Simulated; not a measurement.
# Tb2Sb2, PBE: a self-consistent calculation at fixed positions

Program: an electronic-structure code (development build), plane waves with its own PAW datasets. The cell matches entry 1537716 of the Crystallography Open Database, at 0.988 times its volume per atom.

## Input

Lengths are in Å, energies in eV and positions fractional. Keys for the starting density, mixing and convergence are left out.

```yaml
crystal:
  lattice:
    - [0.0, 6.14571851, 6.14571851]
    - [3.07285925, 0.0, 3.07285925]
    - [3.07285925, 3.07285925, 0.0]
  atoms:
    - { symbol: Tb, position: [0.25, 0.5, 0.5], spin: 6.0 }
    - { symbol: Tb, position: [0.75, 0.5, 0.5], spin: -6.0 }
    - { symbol: Sb, position: [0.0, 0.0, 0.0] }
    - { symbol: Sb, position: [0.5, 0.0, 0.0] }
kpoints:
  mp_grid: { grid: [3, 5, 5], shift: [0.0, 0.5, 0.5] }
magnetization:
  spin_polarized: true
scf:
  occupations: { method: fermi_dirac }
hamiltonian:
  pseudopotentials: { kind: paw }
  xc: pbe
basis:
  ecutwfc: 420
```

## Result

- Free energy: -32860.9810 eV per cell, -8215.2452 eV per atom (its zero depends on the PAW datasets)
- Energy extrapolated to zero smearing: -32860.8334 eV per cell
- Valence electrons: 68
- k-points at the start of the run: 24
- Spin: collinear
- Total spin moment of the cell: about 0.0 μB

Electrons near each atom are the smooth valence density's integral over a sphere (radii in Å: Tb 1.40, Sb 1.40). The spheres may overlap, only waves up to 11 Å⁻¹ are summed, and the values aren't ionic charges. The spin moments are the program's own, from other spheres that don't overlap.

| Atom | Electrons | Spin moment, μB |
|---|---|---|
| Tb 1 | 16.72 | 5.86 |
| Tb 2 | 16.72 | -5.86 |
| Sb 3 | 13.32 | 0.00 |
| Sb 4 | 13.32 | 0.00 |

Long-wave Fourier components of the smooth valence density, as its integral over the cell times exp(-iG·r), in electrons:

| h k l | d, Å | Re | Im |
|---|---|---|---|
| 2 0 0 | 3.548 | -5.51 | 0.00 |
| 0 0 1 | 3.548 | -5.51 | 0.00 |
| 0 1 0 | 3.548 | -5.51 | 0.00 |
| 2 1 1 | 3.548 | -5.52 | 0.00 |
| 0 1 1 | 3.073 | 41.6 | 0.00 |
| 2 0 1 | 3.073 | 41.6 | 0.00 |
| 2 1 0 | 3.073 | 41.6 | 0.00 |
| 4 1 1 | 2.173 | 29.8 | 0.00 |
| 2 0 -1 | 2.173 | 29.8 | 0.00 |
| 2 -1 0 | 2.173 | 29.8 | 0.00 |
| 0 1 -1 | 2.173 | 29.8 | 0.00 |
| 2 1 2 | 2.173 | 29.8 | 0.00 |
| 2 2 1 | 2.173 | 29.8 | 0.00 |
| 4 0 1 | 1.853 | -3.25 | 0.00 |

This state isn't known to be the ground state. An open f shell has many self-consistent states, and a run often ends in a higher one.
